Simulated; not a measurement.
# O5CrCeDy2Ru2As2, PBE: a self-consistent calculation at fixed positions

Program: an electronic-structure code (development build), plane waves with its own PAW datasets. The cell is a stack of two films. It was generated, and needn't be a real material.

## Input

Lengths are in Å, energies in eV and positions fractional. Keys for the starting density, mixing and convergence are left out.

```yaml
crystal:
  lattice:
    - [4.008851, 0.028947, -0.045054]
    - [0.028947, 3.941585, -0.015559]
    - [-0.14114, -0.04874, 12.107247]
  atoms:
    - { symbol: O, position: [0.006103, 0.243727, 0.070165] }
    - { symbol: O, position: [0.999377, 0.713811, 0.221124] }
    - { symbol: O, position: [0.516932, 0.734187, 0.080623] }
    - { symbol: Cr, position: [0.998448, 0.761509, 0.077706] }
    - { symbol: Ce, position: [0.516757, 0.261982, 0.227215] }
    - { symbol: Dy, position: [0.432131, 0.036984, 0.924653] }
    - { symbol: Dy, position: [0.925248, 0.532515, 0.750423] }
    - { symbol: Ru, position: [0.95094, 0.013205, 0.504044] }
    - { symbol: Ru, position: [0.417557, 0.546432, 0.501857] }
    - { symbol: As, position: [0.411081, 0.02392, 0.605027] }
    - { symbol: As, position: [0.932929, 0.538337, 0.390511] }
    - { symbol: O, position: [0.942131, 0.011234, 0.844921] }
    - { symbol: O, position: [0.424271, 0.513528, 0.841293] }
kpoints:
  mp_grid: { grid: [5, 5, 2], shift: [0.0, 0.0, 0.5] }
magnetization:
  spin_polarized: false
scf:
  occupations: { method: fermi_dirac }
  lower_state_search: "off"
hamiltonian:
  pseudopotentials: { kind: paw }
  xc: pbe
basis:
  ecutwfc: 420
```

## Result

- Free energy: -55473.6895 eV per cell, -4267.2069 eV per atom (its zero depends on the PAW datasets)
- Energy extrapolated to zero smearing: -55472.8199 eV per cell
- Valence electrons: 158
- k-points at the start of the run: 25
- Spin: not polarised

Electrons near each atom are the smooth valence density's integral over a sphere (radii in Å: O 0.95, Cr 1.40, Ce 1.40, Dy 1.40, Ru 1.40, As 1.40). The spheres may overlap, only waves up to 11 Å⁻¹ are summed, and the values aren't ionic charges.

| Atom | Electrons |
|---|---|
| O 1 | 5.66 |
| O 2 | 5.70 |
| O 3 | 5.71 |
| Cr 4 | 14.51 |
| Ce 5 | 9.28 |
| Dy 6 | 18.22 |
| Dy 7 | 18.00 |
| Ru 8 | 15.65 |
| Ru 9 | 15.61 |
| As 10 | 14.87 |
| As 11 | 14.71 |
| O 12 | 5.72 |
| O 13 | 5.72 |

Long-wave Fourier components of the smooth valence density, as its integral over the cell times exp(-iG·r), in electrons:

| h k l | d, Å | Re | Im |
|---|---|---|---|
| 0 0 1 | 12.105 | -4.82 | 9.60 |
| 0 0 2 | 6.052 | 21.8 | -0.14 |
| 0 0 3 | 4.035 | -24.5 | -6.96 |
| 1 0 0 | 4.008 | 11.0 | -2.50 |
| 0 1 0 | 3.941 | -0.58 | 12.2 |
| 1 0 -1 | 3.831 | -7.74 | 7.00 |
| 1 0 1 | 3.779 | 0.78 | -10.5 |
| 0 1 -1 | 3.756 | 6.97 | -4.61 |
| 0 1 1 | 3.739 | 17.1 | 10.8 |
| 1 0 -2 | 3.377 | -7.69 | -12.6 |
| 0 1 -2 | 3.314 | 16.7 | 13.4 |
| 1 0 2 | 3.307 | -16.2 | -11.8 |
| 0 1 2 | 3.291 | 31.0 | -6.36 |
| 0 0 4 | 3.026 | 4.37 | -8.67 |

This state isn't known to be the ground state.
